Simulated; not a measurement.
# H8Cl2N4Zn, r2SCAN: a self-consistent calculation at fixed positions

Program: an electronic-structure code (development build), plane waves with its own PAW datasets. The cell is a slab in vacuum. It was generated, and needn't be a real material.

## Input

Lengths are in Å, energies in eV and positions fractional. Keys for the starting density, mixing and convergence are left out.

```yaml
crystal:
  lattice:
    - [5.888943, 0.0, 0.0]
    - [0.720105, -3.888459, 0.0]
    - [0.0, 0.0, 22.24596643]
  atoms:
    - { symbol: H, position: [0.35292, 0.562902, 0.46300446] }
    - { symbol: H, position: [0.002632, 0.545644, 0.38209174] }
    - { symbol: H, position: [0.708184, 0.628839, 0.46277163] }
    - { symbol: H, position: [0.053434, 0.649667, 0.54527206] }
    - { symbol: Cl, position: [0.338602, 0.169129, 0.53509403] }
    - { symbol: Cl, position: [0.718548, 0.019472, 0.39135172] }
    - { symbol: "N", position: [0.254423, 0.680915, 0.42657579] }
    - { symbol: "N", position: [0.14963, 0.403673, 0.40426524] }
    - { symbol: "N", position: [0.799615, 0.503959, 0.50023438] }
    - { symbol: "N", position: [0.902289, 0.771924, 0.52340692] }
    - { symbol: H, position: [0.390148, 0.693138, 0.39595991] }
    - { symbol: H, position: [0.341327, 0.594586, 0.61790826] }
    - { symbol: H, position: [0.66415, 0.492581, 0.53019306] }
    - { symbol: H, position: [0.789352, 0.862243, 0.56017743] }
    - { symbol: Zn, position: [0.02731, 0.092126, 0.46295073] }
kpoints:
  mp_grid: { grid: [3, 5, 1], shift: [0.5, 0.5, 0.0] }
magnetization:
  spin_polarized: false
scf:
  occupations: { method: fermi_dirac }
  lower_state_search: "off"
hamiltonian:
  pseudopotentials: { kind: paw }
  xc: r2scan
efield:
  axis: 3
  dipole_correction: true
basis:
  ecutwfc: 500
```

## Result

- Free energy: -7159.3194 eV per cell, -477.2880 eV per atom (its zero depends on the PAW datasets)
- Energy extrapolated to zero smearing: -7159.2111 eV per cell
- Valence electrons: 54
- k-points at the start of the run: 8
- Spin: not polarised

Electrons near each atom are the smooth valence density's integral over a sphere (radii in Å: H 0.66, Cl 1.28, N 1.02, Zn 1.40). The spheres may overlap, only waves up to 11 Å⁻¹ are summed, and the values aren't ionic charges.

| Atom | Electrons |
|---|---|
| H 1 | 0.91 |
| H 2 | 0.89 |
| H 3 | 0.89 |
| H 4 | 0.91 |
| Cl 5 | 6.18 |
| Cl 6 | 6.23 |
| N 7 | 5.45 |
| N 8 | 5.15 |
| N 9 | 5.54 |
| N 10 | 5.53 |
| H 11 | 0.86 |
| H 12 | 0.44 |
| H 13 | 0.92 |
| H 14 | 0.87 |
| Zn 15 | 11.71 |

Long-wave Fourier components of the smooth valence density, as its integral over the cell times exp(-iG·r), in electrons:

| h k l | d, Å | Re | Im |
|---|---|---|---|
| 0 0 1 | 22.246 | -49.1 | -10.1 |
| 0 0 2 | 11.123 | 36.3 | 16.2 |
| 0 0 3 | 7.415 | -20.8 | -16.0 |
| 1 0 0 | 5.790 | 13.3 | -2.22 |
| 1 0 1 | 5.604 | -13.0 | -1.37 |
| 1 0 -1 | 5.604 | -12.7 | 5.39 |
| 0 0 4 | 5.561 | 7.88 | 10.7 |
| 1 0 2 | 5.136 | 12.6 | 4.78 |
| 1 0 -2 | 5.136 | 10.4 | -7.25 |
| 1 0 3 | 4.564 | -12.2 | -7.85 |
| 1 0 -3 | 4.564 | -6.63 | 7.07 |
| 0 0 5 | 4.449 | -0.52 | -3.24 |
| 1 0 4 | 4.011 | 11.4 | 10.5 |
| 1 0 -4 | 4.011 | 2.57 | -4.89 |

This state isn't known to be the ground state.
